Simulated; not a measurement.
# In2P2Mg, PBE: a self-consistent calculation at fixed positions

Program: an electronic-structure code (development build), plane waves with its own PAW datasets. The cell is a known structure type with other elements put in, then strained and with its atoms displaced. It was generated, and needn't be a real material.

## Input

Lengths are in Å, energies in eV and positions fractional. Keys for the starting density, mixing and convergence are left out.

```yaml
crystal:
  lattice:
    - [4.053091, -0.016891, 0.01234]
    - [-2.041174, 3.53152, -0.004179]
    - [0.021256, 0.003959, 6.940124]
  atoms:
    - { symbol: In, position: [0.314018, 0.67573, 0.351484] }
    - { symbol: In, position: [0.717259, 0.359343, 0.631181] }
    - { symbol: P, position: [0.374566, 0.645706, 0.717224] }
    - { symbol: P, position: [0.685241, 0.343476, 0.246185] }
    - { symbol: Mg, position: [0.979954, 0.996358, 0.000186] }
kpoints:
  mp_grid: { grid: [5, 5, 3], shift: [0.5, 0.0, 0.5] }
magnetization:
  spin_polarized: false
scf:
  occupations: { method: fermi_dirac }
  lower_state_search: "off"
hamiltonian:
  pseudopotentials: { kind: paw }
  xc: pbe
basis:
  ecutwfc: 420
```

## Result

- Free energy: -14628.6061 eV per cell, -2925.7212 eV per atom (its zero depends on the PAW datasets)
- Energy extrapolated to zero smearing: -14628.5592 eV per cell
- Valence electrons: 46
- k-points at the start of the run: 38
- Spin: not polarised

Electrons near each atom are the smooth valence density's integral over a sphere (radii in Å: In 1.40, P 1.39, Mg 1.40). The spheres may overlap, only waves up to 11 Å⁻¹ are summed, and the values aren't ionic charges.

| Atom | Electrons |
|---|---|
| In 1 | 11.85 |
| In 2 | 11.87 |
| P 3 | 4.86 |
| P 4 | 4.79 |
| Mg 5 | 8.82 |

Long-wave Fourier components of the smooth valence density, as its integral over the cell times exp(-iG·r), in electrons:

| h k l | d, Å | Re | Im |
|---|---|---|---|
| 0 0 1 | 6.940 | -6.26 | -0.90 |
| 1 -1 0 | 3.526 | -5.03 | 1.03 |
| 0 1 0 | 3.523 | -4.57 | 1.10 |
| 1 0 0 | 3.501 | -0.30 | 1.96 |
| 0 0 2 | 3.470 | -0.16 | -1.43 |
| 1 -1 1 | 3.150 | 19.3 | 2.16 |
| 0 1 1 | 3.143 | 19.8 | -1.16 |
| 0 1 -1 | 3.140 | 6.05 | 0.65 |
| 1 -1 -1 | 3.138 | 7.88 | -0.43 |
| 1 0 1 | 3.133 | 2.18 | 1.00 |
| 1 0 -1 | 3.118 | 18.5 | -0.36 |
| 1 -1 2 | 2.479 | -0.44 | -0.34 |
| 0 1 2 | 2.474 | -1.14 | 0.54 |
| 1 0 2 | 2.472 | 19.6 | 0.95 |

This state isn't known to be the ground state.
